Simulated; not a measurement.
# Si7Ga4Zn3, r2SCAN: a self-consistent calculation at fixed positions

Program: an electronic-structure code (development build), plane waves with its own PAW datasets. The cell is a known structure type with other elements put in, then strained and with its atoms displaced. It was generated, and needn't be a real material.

## Input

Lengths are in Å, energies in eV and positions fractional. Keys for the starting density, mixing and convergence are left out.

```yaml
crystal:
  lattice:
    - [5.847989, 3.361941, 1.771921]
    - [-5.828352, 3.335588, 1.75735]
    - [-0.013004, -6.702742, 1.774533]
  atoms:
    - { symbol: Si, position: [0.519527, 0.521944, 0.517613] }
    - { symbol: Ga, position: [0.529941, 0.702367, 0.93546] }
    - { symbol: Ga, position: [0.870038, 0.447595, 0.641455] }
    - { symbol: Ga, position: [0.541406, 0.808432, 0.396636] }
    - { symbol: Ga, position: [0.084109, 0.086251, 0.058499] }
    - { symbol: Si, position: [0.810678, 0.555123, 0.978352] }
    - { symbol: Si, position: [0.994391, 0.789101, 0.577773] }
    - { symbol: Si, position: [0.588081, 0.0727, 0.885144] }
    - { symbol: Zn, position: [0.557696, 0.402179, 0.12321] }
    - { symbol: Zn, position: [0.141086, 0.584748, 0.387736] }
    - { symbol: Zn, position: [0.331208, 0.08632, 0.511831] }
    - { symbol: Si, position: [0.126924, 0.383735, 0.984942] }
    - { symbol: Si, position: [0.979196, 0.172791, 0.393132] }
    - { symbol: Si, position: [0.31725, 0.927521, 0.047499] }
kpoints:
  mp_grid: { grid: [4, 4, 4], shift: [0.5, 0.0, 0.0] }
magnetization:
  spin_polarized: false
scf:
  occupations: { method: gaussian, width: 0.2173 }
  lower_state_search: "off"
hamiltonian:
  pseudopotentials: { kind: paw }
  xc: r2scan
basis:
  ecutwfc: 500
```

## Result

- Free energy: -29602.1713 eV per cell, -2114.4408 eV per atom (its zero depends on the PAW datasets)
- Energy extrapolated to zero smearing: -29602.1065 eV per cell
- Valence electrons: 116
- k-points at the start of the run: 32
- Spin: not polarised

Electrons near each atom are the smooth valence density's integral over a sphere (radii in Å: Si 1.40, Ga 1.40, Zn 1.40). The spheres may overlap, only waves up to 11 Å⁻¹ are summed, and the values aren't ionic charges.

| Atom | Electrons |
|---|---|
| Si 1 | 3.52 |
| Ga 2 | 12.25 |
| Ga 3 | 12.42 |
| Ga 4 | 12.31 |
| Ga 5 | 12.56 |
| Si 6 | 3.45 |
| Si 7 | 3.50 |
| Si 8 | 3.42 |
| Zn 9 | 11.71 |
| Zn 10 | 11.71 |
| Zn 11 | 11.42 |
| Si 12 | 3.60 |
| Si 13 | 3.24 |
| Si 14 | 3.50 |

Long-wave Fourier components of the smooth valence density, as its integral over the cell times exp(-iG·r), in electrons:

| h k l | d, Å | Re | Im |
|---|---|---|---|
| 1 -1 0 | 5.838 | 1.20 | -0.98 |
| 1 0 -1 | 5.823 | 5.38 | 0.30 |
| 0 1 -1 | 5.801 | 1.19 | -2.67 |
| 1 0 0 | 4.700 | -10.5 | -5.56 |
| 0 0 1 | 4.695 | -3.48 | -9.39 |
| 0 1 0 | 4.687 | -9.07 | 5.31 |
| 1 -1 1 | 3.659 | 30.0 | -2.79 |
| 1 -1 -1 | 3.658 | 20.0 | 10.5 |
| 1 1 -1 | 3.644 | 14.2 | 0.57 |
| 2 -1 -1 | 3.372 | 0.87 | 1.72 |
| 1 -2 1 | 3.359 | 4.18 | 1.97 |
| 1 1 -2 | 3.350 | 1.54 | -4.16 |
| 2 -1 0 | 3.105 | -12.0 | -8.48 |
| 2 0 -1 | 3.099 | 32.6 | -11.4 |

This state isn't known to be the ground state.
